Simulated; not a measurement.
# Pt3BPr, LDA: a self-consistent calculation at fixed positions

Program: an electronic-structure code (development build), plane waves with its own PAW datasets. The cell is strained, with displaced atoms. It was generated, and needn't be a real material.

## Input

Lengths are in Å, energies in eV and positions fractional. Keys for the starting density, mixing and convergence are left out.

```yaml
crystal:
  lattice:
    - [4.113714, -0.004715, 0.009218]
    - [-0.004715, 4.0703, -0.010585]
    - [0.011678, -0.013409, 5.101191]
  atoms:
    - { symbol: Pt, position: [0.990317, 0.447969, 0.506914] }
    - { symbol: Pt, position: [0.448361, 0.014061, 0.460576] }
    - { symbol: B, position: [0.520507, 0.490979, 0.646233] }
    - { symbol: Pr, position: [0.974124, 0.068938, 0.002282] }
    - { symbol: Pt, position: [0.513194, 0.501676, 0.119372] }
kpoints:
  mp_grid: { grid: [5, 5, 4], shift: [0.5, 0.0, 0.0] }
magnetization:
  spin_polarized: false
scf:
  occupations: { method: fermi_dirac }
  lower_state_search: "off"
hamiltonian:
  pseudopotentials: { kind: paw }
  xc: lda
basis:
  ecutwfc: 420
```

## Result

- Free energy: -43639.3765 eV per cell, -8727.8753 eV per atom (its zero depends on the PAW datasets)
- Energy extrapolated to zero smearing: -43639.1568 eV per cell
- Valence electrons: 70
- k-points at the start of the run: 51
- Spin: not polarised

Electrons near each atom are the smooth valence density's integral over a sphere (radii in Å: Pt 1.40, B 1.15, Pr 1.40). The spheres may overlap, only waves up to 11 Å⁻¹ are summed, and the values aren't ionic charges.

| Atom | Electrons |
|---|---|
| Pt 1 | 17.20 |
| Pt 2 | 17.16 |
| B 3 | 2.88 |
| Pr 4 | 10.52 |
| Pt 5 | 17.17 |

Long-wave Fourier components of the smooth valence density, as its integral over the cell times exp(-iG·r), in electrons:

| h k l | d, Å | Re | Im |
|---|---|---|---|
| 0 0 1 | 5.101 | -10.4 | -11.5 |
| 1 0 0 | 4.114 | -6.89 | -0.80 |
| 0 1 0 | 4.070 | -7.57 | -8.88 |
| 1 0 1 | 3.209 | -2.88 | 14.1 |
| 1 0 -1 | 3.195 | -2.08 | -5.27 |
| 0 1 -1 | 3.190 | -2.33 | -1.02 |
| 0 1 1 | 3.174 | -2.33 | 5.43 |
| 1 -1 0 | 2.897 | -3.67 | 0.51 |
| 1 1 0 | 2.890 | -3.12 | -8.94 |
| 0 0 2 | 2.551 | 21.8 | -6.70 |
| 1 -1 1 | 2.526 | 24.8 | -0.64 |
| 1 1 -1 | 2.515 | 27.5 | 7.35 |
| 1 1 1 | 2.514 | 25.8 | 0.10 |
| 1 -1 -1 | 2.511 | 27.2 | 6.89 |

This state isn't known to be the ground state.
